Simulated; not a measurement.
# Pd2I4Cs4Br8, r2SCAN: a self-consistent calculation at fixed positions

Program: an electronic-structure code (development build), plane waves with its own PAW datasets. The cell is a crystal's, with a point defect. It was generated, and needn't be a real material.

## Input

Lengths are in Å, energies in eV and positions fractional. Keys for the starting density, mixing and convergence are left out.

```yaml
crystal:
  lattice:
    - [-8.682489, -0.028526, 9.296743]
    - [4.342722, -4.325274, 4.663079]
    - [4.362747, 4.336799, 4.655137]
  atoms:
    - { symbol: Pd, position: [0.002176, 0.993747, 0.002708] }
    - { symbol: I, position: [0.497607, 0.494859, 0.499364] }
    - { symbol: I, position: [0.175737, 0.182089, 0.169268] }
    - { symbol: I, position: [0.674886, 0.670524, 0.675773] }
    - { symbol: I, position: [0.327055, 0.323867, 0.318124] }
    - { symbol: Pd, position: [0.829328, 0.824523, 0.830561] }
    - { symbol: Cs, position: [0.120613, 0.631736, 0.628869] }
    - { symbol: Cs, position: [0.621037, 0.114662, 0.121192] }
    - { symbol: Cs, position: [0.374891, 0.87494, 0.87652] }
    - { symbol: Cs, position: [0.876471, 0.380131, 0.372199] }
    - { symbol: Br, position: [0.398305, 0.396245, 0.803103] }
    - { symbol: Br, position: [0.89765, 0.90467, 0.303499] }
    - { symbol: Br, position: [0.100195, 0.694989, 0.103442] }
    - { symbol: Br, position: [0.599447, 0.193253, 0.603098] }
    - { symbol: Br, position: [0.102444, 0.100125, 0.693407] }
    - { symbol: Br, position: [0.60003, 0.603321, 0.192394] }
    - { symbol: Br, position: [0.399388, 0.806198, 0.40498] }
    - { symbol: Br, position: [0.895311, 0.303434, 0.896375] }
kpoints:
  mp_grid: { grid: [2, 3, 3], shift: [0.5, 0.5, 0.0] }
magnetization:
  spin_polarized: false
scf:
  occupations: { method: fermi_dirac }
  lower_state_search: "off"
hamiltonian:
  pseudopotentials: { kind: paw }
  xc: r2scan
basis:
  ecutwfc: 500
```

## Result

- Free energy: -89184.5941 eV per cell, -4954.6997 eV per atom (its zero depends on the PAW datasets)
- Energy extrapolated to zero smearing: -89184.5419 eV per cell
- Valence electrons: 196
- k-points at the start of the run: 9
- Spin: not polarised

Electrons near each atom are the smooth valence density's integral over a sphere (radii in Å: Pd 1.40, I 1.40, Cs 1.40, Br 1.40). The spheres may overlap, only waves up to 11 Å⁻¹ are summed, and the values aren't ionic charges.

| Atom | Electrons |
|---|---|
| Pd 1 | 17.21 |
| I 2 | 15.17 |
| I 3 | 15.03 |
| I 4 | 15.08 |
| I 5 | 15.06 |
| Pd 6 | 16.97 |
| Cs 7 | 6.67 |
| Cs 8 | 6.67 |
| Cs 9 | 6.67 |
| Cs 10 | 6.66 |
| Br 11 | 6.17 |
| Br 12 | 6.08 |
| Br 13 | 6.12 |
| Br 14 | 6.16 |
| Br 15 | 6.08 |
| Br 16 | 6.13 |
| Br 17 | 6.15 |
| Br 18 | 6.06 |

Long-wave Fourier components of the smooth valence density, as the integral over the cell of the density times exp(-iG·r), in electrons:

| h k l | d, Å | Re | Im |
|---|---|---|---|
| 1 0 0 | 12.691 | 1.87 | 0.44 |
| 0 0 1 | 7.167 | 3.84 | 1.06 |
| 0 1 0 | 7.153 | 1.83 | 1.48 |
| 0 1 1 | 6.361 | 8.32 | 1.59 |
| 1 1 0 | 6.347 | 7.68 | 2.53 |
| 2 0 0 | 6.346 | 10.2 | 1.94 |
| 1 0 1 | 6.335 | 8.78 | 0.92 |
| 1 0 -1 | 6.150 | 68.5 | -0.58 |
| 1 -1 0 | 6.122 | 68.4 | -1.93 |
| 1 1 1 | 5.849 | 0.00 | 1.98 |
| 1 -1 -1 | 5.538 | 1.70 | -0.46 |
| 2 1 0 | 4.849 | 1.13 | 0.39 |
| 2 0 1 | 4.835 | -0.14 | -0.68 |
| 2 0 -1 | 4.672 | 0.62 | 1.01 |

This state isn't known to be the ground state.
